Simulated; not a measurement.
# CH4, BLYP: a self-consistent calculation at fixed positions

Program: an electronic-structure code (development build), plane waves with its own PAW datasets. The system is an isolated atom, molecule or cluster in a periodic box.

## Input

Lengths are in Å, energies in eV and positions fractional. Keys for the starting density, mixing and convergence are left out.

```yaml
crystal:
  lattice:
    - [12.051196, 0.0, 0.0]
    - [0.0, 12.125286, 0.0]
    - [0.0, 0.0, 12.136909]
  atoms:
    - { symbol: C, position: [0.506228785, 0.516645371, 0.490593453] }
    - { symbol: H, position: [0.434162833, 0.548850774, 0.49243388] }
    - { symbol: H, position: [0.565837167, 0.568490042, 0.431096706] }
    - { symbol: H, position: [0.537827087, 0.547808472, 0.568903294] }
    - { symbol: H, position: [0.516556334, 0.431509958, 0.490910864] }
kpoints:
  mp_grid: { grid: [1, 1, 1], shift: [0.0, 0.0, 0.0] }
magnetization:
  spin_polarized: false
scf:
  occupations: { method: fermi_dirac, width: 0.0982 }
  lower_state_search: "off"
hamiltonian:
  pseudopotentials: { kind: paw }
  xc: blyp
basis:
  ecutwfc: 420
```

## Result

- Free energy: -315.9377 eV per cell, -63.1875 eV per atom (its zero depends on the PAW datasets)
- Energy extrapolated to zero smearing: -315.9377 eV per cell
- Valence electrons: 8
- k-points at the start of the run: 1
- Spin: not polarised

Electrons near each atom are the smooth valence density's integral over a sphere (radii in Å: C 1.06, H 0.66). The spheres may overlap, only waves up to 11 Å⁻¹ are summed, and the values aren't ionic charges.

| Atom | Electrons |
|---|---|
| C 1 | 4.69 |
| H 2 | 1.07 |
| H 3 | 0.76 |
| H 4 | 0.88 |
| H 5 | 0.93 |

Long-wave Fourier components of the smooth valence density, as its integral over the cell times exp(-iG·r), in electrons:

| h k l | d, Å | Re | Im |
|---|---|---|---|
| 0 0 1 | 12.137 | -7.57 | -0.35 |
| 0 1 0 | 12.125 | -7.49 | 0.98 |
| 1 0 0 | 12.051 | -7.56 | 0.48 |
| 0 1 1 | 8.578 | 7.16 | -0.58 |
| 0 1 -1 | 8.578 | 7.04 | -1.20 |
| 1 0 1 | 8.552 | 7.22 | -0.11 |
| 1 0 -1 | 8.552 | 7.11 | -0.72 |
| 1 1 0 | 8.548 | 7.01 | -1.33 |
| 1 -1 0 | 8.548 | 7.18 | 0.46 |
| 1 1 1 | 6.988 | -6.75 | 0.94 |
| 1 1 -1 | 6.988 | -6.56 | 1.44 |
| 1 -1 1 | 6.988 | -6.78 | -0.74 |
| 1 -1 -1 | 6.988 | -6.79 | -0.14 |
| 0 0 2 | 6.069 | 6.43 | 0.62 |

This state isn't known to be the ground state.
